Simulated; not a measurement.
# Rh4Na4O8, LDA +U: a self-consistent calculation at fixed positions

Program: an electronic-structure code (development build), plane waves with its own PAW datasets. The cell is a known structure type with other elements put in, then strained and with its atoms displaced. It was generated, and needn't be a real material.

## Input

Lengths are in Å, energies in eV and positions fractional. Keys for the starting density, mixing and convergence are left out.

```yaml
crystal:
  lattice:
    - [5.707303, 0.008156, 0.026472]
    - [0.010261, 7.120757, -0.035904]
    - [0.025095, -0.027054, 5.55645]
  atoms:
    - { symbol: Rh, position: [0.088303, 0.126586, 0.996225] }
    - { symbol: Rh, position: [0.92474, 0.848458, 0.493924] }
    - { symbol: Rh, position: [0.414227, 0.62463, 0.49585] }
    - { symbol: Rh, position: [0.552048, 0.375937, 0.007965] }
    - { symbol: Na, position: [0.396833, 0.168581, 0.504741] }
    - { symbol: Na, position: [0.593265, 0.848944, 0.974145] }
    - { symbol: Na, position: [0.083376, 0.647727, 0.004238] }
    - { symbol: Na, position: [0.939398, 0.355595, 0.499488] }
    - { symbol: O, position: [0.037014, 0.070524, 0.32658] }
    - { symbol: O, position: [0.943117, 0.917172, 0.833988] }
    - { symbol: O, position: [0.460781, 0.581719, 0.830205] }
    - { symbol: O, position: [0.545469, 0.417271, 0.35037] }
    - { symbol: O, position: [0.364888, 0.150438, 0.937827] }
    - { symbol: O, position: [0.617099, 0.853666, 0.411051] }
    - { symbol: O, position: [0.112417, 0.665617, 0.408752] }
    - { symbol: O, position: [0.88903, 0.341969, 0.922035] }
kpoints:
  mp_grid: { grid: [3, 3, 3], shift: [0.0, 0.5, 0.0] }
magnetization:
  spin_polarized: false
scf:
  occupations: { method: cold, width: 0.2258 }
  lower_state_search: "off"
hamiltonian:
  pseudopotentials: { kind: paw }
  xc: lda
  hubbard:
    projectors: atomic
    sites:
      - { species: Rh, l: d, u_eff: 1.37 }
      - { species: O, l: p, u_eff: 7.0 }
basis:
  ecutwfc: 420
```

## Result

- Free energy: -35393.4667 eV per cell, -2212.0917 eV per atom (its zero depends on the PAW datasets)
- Energy extrapolated to zero smearing: -35393.4618 eV per cell
- Valence electrons: 152
- k-points at the start of the run: 14
- Spin: not polarised

Electrons near each atom are the smooth valence density's integral over a sphere (radii in Å: Rh 1.40, Na 1.40, O 0.95). The spheres may overlap, only waves up to 11 Å⁻¹ are summed, and the values aren't ionic charges.

| Atom | Electrons |
|---|---|
| Rh 1 | 17.54 |
| Rh 2 | 17.24 |
| Rh 3 | 17.02 |
| Rh 4 | 16.75 |
| Na 5 | 8.41 |
| Na 6 | 8.46 |
| Na 7 | 8.41 |
| Na 8 | 8.35 |
| O 9 | 5.74 |
| O 10 | 5.74 |
| O 11 | 5.80 |
| O 12 | 5.80 |
| O 13 | 5.99 |
| O 14 | 5.72 |
| O 15 | 5.92 |
| O 16 | 5.68 |

Eigenvalues of the Hubbard occupation matrices (for one spin):

- Rh 1 4d: 0.68 0.71 0.74 0.95 0.95
- Rh 2 4d: 0.67 0.71 0.74 0.94 0.95
- Rh 3 4d: 0.69 0.72 0.76 0.93 0.94
- Rh 4 4d: 0.69 0.71 0.76 0.94 0.95
- O 9 2p: 0.85 0.93 0.95
- O 10 2p: 0.86 0.94 0.95
- O 11 2p: 0.86 0.93 0.95
- O 12 2p: 0.86 0.92 0.95
- O 13 2p: 0.85 0.91 0.93
- O 14 2p: 0.86 0.92 0.94
- O 15 2p: 0.86 0.92 0.94
- O 16 2p: 0.86 0.93 0.96

Long-wave Fourier components of the smooth valence density, as the integral over the cell of the density times exp(-iG·r), in electrons:

| h k l | d, Å | Re | Im |
|---|---|---|---|
| 0 1 0 | 7.120 | -2.39 | 1.62 |
| 1 0 0 | 5.707 | 0.94 | -4.73 |
| 0 0 1 | 5.556 | 0.21 | -1.02 |
| 1 1 0 | 4.460 | 21.8 | 3.40 |
| 1 -1 0 | 4.447 | 30.8 | -0.96 |
| 0 1 -1 | 4.402 | 3.25 | -25.0 |
| 0 1 1 | 4.359 | 2.04 | -23.8 |
| 1 0 1 | 3.999 | -1.96 | -1.33 |
| 1 0 -1 | 3.963 | -0.64 | 0.22 |
| 0 2 0 | 3.560 | -10.1 | 1.02 |
| 1 -1 1 | 3.495 | -0.84 | -8.64 |
| 1 1 1 | 3.479 | 1.40 | -13.4 |
| 1 1 -1 | 3.476 | -1.91 | -9.66 |
| 1 -1 -1 | 3.449 | 4.93 | -9.49 |

This state isn't known to be the ground state.
